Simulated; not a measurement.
# Tl3Er3Pd3N4Ag4, PBE: a self-consistent calculation at fixed positions

Program: an electronic-structure code (development build), plane waves with its own PAW datasets. The cell is a stack of two films. It was generated, and needn't be a real material.

## Input

Lengths are in Å, energies in eV and positions fractional. Keys for the starting density, mixing and convergence are left out.

```yaml
crystal:
  lattice:
    - [3.706695, 0.047102, -0.008757]
    - [0.087859, 6.745247, 0.069802]
    - [-0.033239, 0.142047, 13.981542]
  atoms:
    - { symbol: Tl, position: [0.775352, 0.512563, 0.55189] }
    - { symbol: Tl, position: [0.796316, 0.517369, 0.26228] }
    - { symbol: Tl, position: [0.75945, 0.139752, 0.411857] }
    - { symbol: Er, position: [0.250725, 0.209257, 0.165152] }
    - { symbol: Er, position: [0.258801, 0.695821, 0.073307] }
    - { symbol: Er, position: [0.259301, 0.812956, 0.394505] }
    - { symbol: Pd, position: [0.753637, 0.398356, 0.02] }
    - { symbol: Pd, position: [0.766291, 0.882661, 0.223473] }
    - { symbol: Pd, position: [0.274775, 0.392203, 0.406341] }
    - { symbol: "N", position: [0.337438, 0.008406, 0.671145] }
    - { symbol: "N", position: [0.790294, 0.005722, 0.85915] }
    - { symbol: "N", position: [0.830597, 0.503927, 0.725018] }
    - { symbol: "N", position: [0.324171, 0.496746, 0.919385] }
    - { symbol: Ag, position: [0.300517, 0.655528, 0.667055] }
    - { symbol: Ag, position: [0.811644, 0.613441, 0.850524] }
    - { symbol: Ag, position: [0.772951, 0.153941, 0.724073] }
    - { symbol: Ag, position: [0.344631, 0.132143, 0.91676] }
kpoints:
  mp_grid: { grid: [5, 3, 2], shift: [0.5, 0.5, 0.5] }
magnetization:
  spin_polarized: false
scf:
  occupations: { method: fermi_dirac }
  lower_state_search: "off"
hamiltonian:
  pseudopotentials: { kind: paw }
  xc: pbe
basis:
  ecutwfc: 420
```

## Result

- Free energy: -123395.3536 eV per cell, -7258.5502 eV per atom (its zero depends on the PAW datasets)
- Energy extrapolated to zero smearing: -123394.3644 eV per cell
- Valence electrons: 255
- k-points at the start of the run: 15
- Spin: not polarised

Electrons near each atom are the smooth valence density's integral over a sphere (radii in Å: Tl 1.40, Er 1.40, Pd 1.40, N 1.02, Ag 1.40). The spheres may overlap, only waves up to 11 Å⁻¹ are summed, and the values aren't ionic charges.

| Atom | Electrons |
|---|---|
| Tl 1 | 11.38 |
| Tl 2 | 11.51 |
| Tl 3 | 11.57 |
| Er 4 | 20.00 |
| Er 5 | 19.99 |
| Er 6 | 20.07 |
| Pd 7 | 17.29 |
| Pd 8 | 17.38 |
| Pd 9 | 17.51 |
| N 10 | 4.40 |
| N 11 | 4.52 |
| N 12 | 4.68 |
| N 13 | 4.55 |
| Ag 14 | 18.14 |
| Ag 15 | 18.26 |
| Ag 16 | 18.07 |
| Ag 17 | 18.07 |

Long-wave Fourier components of the smooth valence density, as its integral over the cell times exp(-iG·r), in electrons:

| h k l | d, Å | Re | Im |
|---|---|---|---|
| 0 0 1 | 13.979 | 14.5 | -11.5 |
| 0 0 2 | 6.990 | -10.6 | 11.0 |
| 0 1 0 | 6.742 | -24.2 | 0.44 |
| 0 1 1 | 6.123 | 0.95 | -17.5 |
| 0 1 -1 | 6.025 | -4.01 | -1.57 |
| 0 1 2 | 4.903 | -16.3 | 1.05 |
| 0 1 -2 | 4.803 | -29.1 | -13.4 |
| 0 0 3 | 4.660 | 10.9 | -24.8 |
| 0 1 3 | 3.871 | -13.1 | 10.5 |
| 0 1 -3 | 3.797 | -10.5 | 5.84 |
| 1 0 0 | 3.706 | -4.11 | -8.61 |
| 1 0 -1 | 3.587 | 20.5 | 6.37 |
| 1 0 1 | 3.578 | -24.0 | 0.57 |
| 0 0 4 | 3.495 | -27.2 | 44.9 |

This state isn't known to be the ground state.
